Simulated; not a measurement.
# AuSi, r2SCAN: a self-consistent calculation at fixed positions

Program: an electronic-structure code (development build), plane waves with its own PAW datasets. The cell is a known structure type with other elements put in, then strained and with its atoms displaced. It was generated, and needn't be a real material.

## Input

Lengths are in Å, energies in eV and positions fractional. Keys for the starting density, mixing and convergence are left out.

```yaml
crystal:
  lattice:
    - [-0.022355, 2.589415, 2.588125]
    - [2.557803, -0.012659, 2.578428]
    - [2.566932, 2.588847, -0.021788]
  atoms:
    - { symbol: Au, position: [0.000878, 0.978262, 0.998611] }
    - { symbol: Si, position: [0.544145, 0.480407, 0.490555] }
kpoints:
  mp_grid: { grid: [6, 6, 6], shift: [0.0, 0.0, 0.5] }
magnetization:
  spin_polarized: false
scf:
  occupations: { method: fermi_dirac }
  lower_state_search: "off"
hamiltonian:
  pseudopotentials: { kind: paw }
  xc: r2scan
basis:
  ecutwfc: 500
```

## Result

- Free energy: -13802.1106 eV per cell, -6901.0553 eV per atom (its zero depends on the PAW datasets)
- Energy extrapolated to zero smearing: -13802.0979 eV per cell
- Valence electrons: 23
- k-points at the start of the run: 108
- Spin: not polarised

Electrons near each atom are the smooth valence density's integral over a sphere (radii in Å: Au 1.40, Si 1.40). The spheres may overlap, only waves up to 11 Å⁻¹ are summed, and the values aren't ionic charges.

| Atom | Electrons |
|---|---|
| Au 1 | 18.08 |
| Si 2 | 3.39 |

Long-wave Fourier components of the smooth valence density, as its integral over the cell times exp(-iG·r), in electrons:

| h k l | d, Å | Re | Im |
|---|---|---|---|
| 1 0 0 | 3.001 | 10.7 | 0.24 |
| 0 0 1 | 3.000 | 10.7 | 0.04 |
| 0 1 0 | 2.986 | 10.5 | 1.46 |
| 1 1 1 | 2.966 | 10.5 | 1.73 |
| 1 0 1 | 2.595 | 10.7 | -0.08 |
| 1 1 0 | 2.594 | 10.6 | 1.25 |
| 0 1 1 | 2.573 | 10.4 | 1.54 |
| 0 1 -1 | 1.839 | 5.87 | 0.76 |
| 1 0 -1 | 1.838 | 5.91 | -0.05 |
| 1 -1 0 | 1.832 | 5.82 | -0.81 |
| 2 1 1 | 1.830 | 5.81 | 0.83 |
| 1 1 2 | 1.823 | 5.74 | 0.88 |
| 1 2 1 | 1.816 | 5.53 | 1.60 |
| 1 1 -1 | 1.570 | 4.38 | 0.45 |

This state isn't known to be the ground state.
